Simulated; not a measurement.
# S4Mo2Na2, PBE: a self-consistent calculation at fixed positions

Program: an electronic-structure code (development build), plane waves with its own PAW datasets. The cell is a known structure type with other elements put in, then strained and with its atoms displaced. It was generated, and needn't be a real material.

## Input

Lengths are in Å, energies in eV and positions fractional. Keys for the starting density, mixing and convergence are left out.

```yaml
crystal:
  lattice:
    - [1.693233, 2.930798, 0.001763]
    - [-1.686666, 2.927006, 0.003327]
    - [-0.006745, 0.012676, 14.566318]
  atoms:
    - { symbol: S, position: [0.223395, 0.391652, 0.127086] }
    - { symbol: S, position: [0.719134, 0.665576, 0.644631] }
    - { symbol: S, position: [0.367658, 0.301498, 0.370453] }
    - { symbol: S, position: [0.607088, 0.749746, 0.861448] }
    - { symbol: Mo, position: [0.020457, 0.097077, 0.270496] }
    - { symbol: Mo, position: [0.013865, 0.985042, 0.747663] }
    - { symbol: Na, position: [0.001794, 0.015668, 0.995106] }
    - { symbol: Na, position: [0.045037, 0.940206, 0.500105] }
kpoints:
  mp_grid: { grid: [6, 6, 2], shift: [0.0, 0.5, 0.0] }
magnetization:
  spin_polarized: false
scf:
  occupations: { method: fermi_dirac }
  lower_state_search: "off"
hamiltonian:
  pseudopotentials: { kind: paw }
  xc: pbe
basis:
  ecutwfc: 420
```

## Result

- Free energy: -16497.0025 eV per cell, -2062.1253 eV per atom (its zero depends on the PAW datasets)
- Energy extrapolated to zero smearing: -16496.8994 eV per cell
- Valence electrons: 70
- k-points at the start of the run: 36
- Spin: not polarised

Electrons near each atom are the smooth valence density's integral over a sphere (radii in Å: S 1.32, Mo 1.40, Na 1.40). The spheres may overlap, only waves up to 11 Å⁻¹ are summed, and the values aren't ionic charges.

| Atom | Electrons |
|---|---|
| S 1 | 5.22 |
| S 2 | 5.51 |
| S 3 | 5.65 |
| S 4 | 5.43 |
| Mo 5 | 12.58 |
| Mo 6 | 12.63 |
| Na 7 | 8.44 |
| Na 8 | 8.40 |

Long-wave Fourier components of the smooth valence density, as its integral over the cell times exp(-iG·r), in electrons:

| h k l | d, Å | Re | Im |
|---|---|---|---|
| 0 0 1 | 14.566 | -1.68 | 1.00 |
| 0 0 2 | 7.283 | -10.4 | 3.34 |
| 0 0 3 | 4.855 | 4.91 | -1.98 |
| 0 0 4 | 3.642 | 17.9 | -2.88 |
| 1 0 0 | 2.930 | 24.0 | -3.82 |
| 1 1 0 | 2.929 | 19.5 | -4.91 |
| 0 1 0 | 2.925 | 22.2 | -1.08 |
| 0 0 5 | 2.913 | -5.81 | 1.59 |
| 1 0 1 | 2.873 | -6.67 | 0.41 |
| 1 0 -1 | 2.873 | 5.97 | 1.60 |
| 1 1 1 | 2.872 | -0.71 | 0.47 |
| 1 1 -1 | 2.870 | -1.57 | -3.06 |
| 0 1 1 | 2.868 | -11.6 | 0.78 |
| 0 1 -1 | 2.866 | 10.6 | -4.20 |

This state isn't known to be the ground state.
